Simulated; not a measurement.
# Co3B2Ce, a composed functional: a self-consistent calculation at fixed positions

Program: an electronic-structure code (development build), plane waves with its own PAW datasets. The cell matches entry 1510931 of the Crystallography Open Database, at 1.000 times its volume per atom.

## Input

Lengths are in Å, energies in eV and positions fractional. Keys for the starting density, mixing and convergence are left out.

```yaml
crystal:
  lattice:
    - [5.061, 0.0, 0.0]
    - [-2.5305, 4.38295, 0.0]
    - [0.0, 0.0, 3.038]
  atoms:
    - { symbol: Co, position: [0.5, 0.0, 0.5] }
    - { symbol: Co, position: [0.5, 0.5, 0.5] }
    - { symbol: Co, position: [0.0, 0.5, 0.5] }
    - { symbol: B, position: [0.3333, 0.6667, 0.0] }
    - { symbol: B, position: [0.6666, 0.3333, 0.0] }
    - { symbol: Ce, position: [0.0, 0.0, 0.0] }
kpoints:
  mp_grid: { grid: [3, 3, 4], shift: [0, 0, 0] }
magnetization:
  spin_polarized: false
scf:
  occupations: { method: fermi_dirac }
hamiltonian:
  pseudopotentials: { kind: paw }
  xc:
    exchange: pbe
    correlation: pbe
    exx: [{ coeff: 0.323, omega: 0.534 }, { coeff: 0.052 }]
basis:
  ecutwfc: 420
```

## Result

The hybrid ran on the mesh above. Its free energy and density were then corrected to a 4×4×6 mesh, by adding the change that a PBE run showed between the two meshes.

- Free energy: -22263.1901 eV per cell, -3710.5317 eV per atom (its zero depends on the PAW datasets)
- Valence electrons: 69
- k-points at the start of the run: 12
- Spin: not polarised

Electrons near each atom are the smooth valence density's integral over a sphere (radii in Å: Co 1.39, B 1.15, Ce 1.40). The spheres may overlap, only waves up to 11 Å⁻¹ are summed, and the values aren't ionic charges.

| Atom | Electrons |
|---|---|
| Co 1 | 17.38 |
| Co 2 | 17.38 |
| Co 3 | 17.38 |
| B 4 | 2.91 |
| B 5 | 2.91 |
| Ce 6 | 9.29 |

Long-wave Fourier components of the smooth valence density, as its integral over the cell times exp(-iG·r), in electrons:

| h k l | d, Å | Re | Im |
|---|---|---|---|
| 1 0 0 | 4.383 | -9.42 | 0.00 |
| 1 -1 0 | 4.383 | -9.42 | 0.00 |
| 0 1 0 | 4.383 | -9.42 | 0.00 |
| 0 0 1 | 3.038 | -30.9 | 0.00 |
| 2 -1 0 | 2.530 | -6.59 | 0.00 |
| 1 1 0 | 2.530 | -6.59 | 0.00 |
| 1 -2 0 | 2.530 | -6.59 | 0.00 |
| 1 0 1 | 2.497 | 13.4 | 0.00 |
| 1 0 -1 | 2.497 | 13.4 | 0.00 |
| 1 -1 1 | 2.497 | 13.4 | 0.00 |
| 1 -1 -1 | 2.497 | 13.4 | 0.00 |
| 0 1 1 | 2.497 | 13.4 | 0.00 |
| 0 1 -1 | 2.497 | 13.4 | 0.00 |
| 2 0 0 | 2.192 | 32.2 | 0.00 |

This state isn't known to be the ground state.
